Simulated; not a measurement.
# VF6Cs2Tl, LDA +U: a self-consistent calculation at fixed positions

Program: an electronic-structure code (development build), plane waves with its own PAW datasets. The cell is strained, with displaced atoms. It was generated, and needn't be a real material.

## Input

Lengths are in Å, energies in eV and positions fractional. Keys for the starting density, mixing and convergence are left out.

```yaml
crystal:
  lattice:
    - [-0.000953, 4.621202, 4.666456]
    - [4.692242, -0.018855, 4.684358]
    - [4.680182, 4.627044, -0.006795]
  atoms:
    - { symbol: V, position: [0.02502, 0.984681, 0.980665], spin: 2.0 }
    - { symbol: F, position: [0.795796, 0.220775, 0.201632], spin: 0.0 }
    - { symbol: F, position: [0.213516, 0.798229, 0.194107], spin: 0.0 }
    - { symbol: F, position: [0.196045, 0.804305, 0.796703], spin: 0.0 }
    - { symbol: F, position: [0.773766, 0.196704, 0.802379], spin: 0.0 }
    - { symbol: F, position: [0.215134, 0.212016, 0.76869], spin: 0.0 }
    - { symbol: F, position: [0.804794, 0.792165, 0.196845], spin: 0.0 }
    - { symbol: Cs, position: [0.240629, 0.261785, 0.251553], spin: 0.0 }
    - { symbol: Cs, position: [0.736294, 0.759128, 0.736046], spin: 0.0 }
    - { symbol: Tl, position: [0.530808, 0.495239, 0.487069], spin: 0.0 }
kpoints:
  mp_grid: { grid: [4, 4, 4], shift: [0.5, 0.5, 0.5] }
magnetization:
  spin_polarized: true
scf:
  occupations: { method: fermi_dirac, width: 0.0334 }
hamiltonian:
  pseudopotentials: { kind: paw }
  xc: lda
  hubbard:
    projectors: all-electron-ortho-atomic
    sites: [{ species: V, l: d, u_eff: 4.5 }, { species: F, l: p, u_eff: 0.0 }]
    v: [{ species: [V, F], l: [d, p], v: 1.01, r_cut: 2.051 }]
basis:
  ecutwfc: 420
```

## Result

- Free energy: -29786.6670 eV per cell, -2978.6667 eV per atom (its zero depends on the PAW datasets)
- Energy extrapolated to zero smearing: -29786.6670 eV per cell
- Valence electrons: 86
- k-points at the start of the run: 32
- Spin: collinear
- Total spin moment of the cell: about 2.0 μB

Electrons near each atom are the smooth valence density's integral over a sphere (radii in Å: V 1.40, F 0.96, Cs 1.40, Tl 1.40). The spheres may overlap, only waves up to 11 Å⁻¹ are summed, and the values aren't ionic charges. The spin moments are the program's own, from other spheres that don't overlap.

| Atom | Electrons | Spin moment, μB |
|---|---|---|
| V 1 | 13.45 | 1.34 |
| F 2 | 6.65 | 0.00 |
| F 3 | 6.70 | 0.01 |
| F 4 | 6.77 | 0.01 |
| F 5 | 6.67 | 0.00 |
| F 6 | 6.68 | 0.02 |
| F 7 | 6.69 | 0.01 |
| Cs 8 | 6.66 | 0.00 |
| Cs 9 | 6.66 | 0.00 |
| Tl 10 | 11.13 | 0.00 |

Long-wave Fourier components of the smooth valence density, as its integral over the cell times exp(-iG·r), in electrons:

| h k l | d, Å | Re | Im |
|---|---|---|---|
| 0 1 0 | 5.407 | 11.2 | 0.39 |
| 0 0 1 | 5.388 | 11.1 | 0.78 |
| 1 0 0 | 5.379 | 10.6 | 0.33 |
| 1 1 1 | 5.378 | 11.4 | 1.63 |
| 0 1 1 | 4.687 | 23.6 | 5.92 |
| 1 1 0 | 4.679 | 23.3 | -1.40 |
| 1 0 1 | 4.633 | 23.6 | -2.22 |
| 1 2 1 | 3.315 | 15.0 | 2.83 |
| 1 0 -1 | 3.307 | 14.8 | -2.32 |
| 0 1 -1 | 3.301 | 15.5 | -1.13 |
| 1 -1 0 | 3.300 | 14.7 | -4.68 |
| 1 1 2 | 3.290 | 14.9 | 3.42 |
| 2 1 1 | 3.284 | 14.3 | -3.17 |
| 0 2 1 | 2.828 | -0.28 | 3.16 |

This state isn't known to be the ground state.
